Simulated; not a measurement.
# F4Cs2Ag, r2SCAN: a self-consistent calculation at fixed positions

Program: an electronic-structure code (development build), plane waves with its own PAW datasets. The cell matches entry 1509284 of the Crystallography Open Database, at 1.005 times its volume per atom.

## Input

Lengths are in Å, energies in eV and positions fractional. Keys for the starting density, mixing and convergence are left out.

```yaml
crystal:
  lattice:
    - [0.0, 4.58891, 0.0]
    - [4.58891, 0.0, 0.0]
    - [2.294455, 2.294455, -7.108252]
  atoms:
    - { symbol: F, position: [0.15, 0.15, 0.7] }
    - { symbol: F, position: [0.85, 0.85, 0.3] }
    - { symbol: Cs, position: [0.36, 0.36, 0.28] }
    - { symbol: Cs, position: [0.64, 0.64, 0.72] }
    - { symbol: F, position: [0.5, 0.0, 0.0] }
    - { symbol: F, position: [0.0, 0.5, 0.0] }
    - { symbol: Ag, position: [0.0, 0.0, 0.0] }
kpoints:
  mp_grid: { grid: [4, 4, 3], shift: [0.5, 0.5, 0.0] }
magnetization:
  spin_polarized: false
scf:
  occupations: { method: fermi_dirac, width: 0.0898 }
  lower_state_search: "off"
hamiltonian:
  pseudopotentials: { kind: paw }
  xc: r2scan
basis:
  ecutwfc: 500
```

## Result

- Free energy: -22219.2729 eV per cell, -3174.1818 eV per atom (its zero depends on the PAW datasets)
- Energy extrapolated to zero smearing: -22219.2137 eV per cell
- Valence electrons: 65
- k-points at the start of the run: 16
- Spin: not polarised

Electrons near each atom are the smooth valence density's integral over a sphere (radii in Å: F 0.96, Cs 1.40, Ag 1.40). The spheres may overlap, only waves up to 11 Å⁻¹ are summed, and the values aren't ionic charges.

| Atom | Electrons |
|---|---|
| F 1 | 6.68 |
| F 2 | 6.68 |
| Cs 3 | 6.69 |
| Cs 4 | 6.69 |
| F 5 | 6.69 |
| F 6 | 6.69 |
| Ag 7 | 17.87 |

Long-wave Fourier components of the smooth valence density, as its integral over the cell times exp(-iG·r), in electrons:

| h k l | d, Å | Re | Im |
|---|---|---|---|
| 0 0 1 | 7.108 | 24.1 | 0.00 |
| 0 1 0 | 4.367 | 16.2 | 0.00 |
| 0 1 1 | 4.367 | 16.2 | 0.00 |
| 1 0 0 | 4.367 | 16.2 | 0.00 |
| 1 0 1 | 4.367 | 16.2 | 0.00 |
| 0 0 2 | 3.554 | 8.64 | 0.00 |
| 0 1 2 | 3.297 | 8.53 | 0.00 |
| 0 1 -1 | 3.297 | 8.53 | 0.00 |
| 1 0 2 | 3.297 | 8.53 | 0.00 |
| 1 0 -1 | 3.297 | 8.53 | 0.00 |
| 1 1 1 | 3.245 | 20.2 | 0.00 |
| 1 -1 0 | 3.245 | 20.2 | 0.00 |
| 1 1 0 | 2.952 | -3.11 | 0.00 |
| 1 1 2 | 2.952 | -3.11 | 0.00 |

This state isn't known to be the ground state.
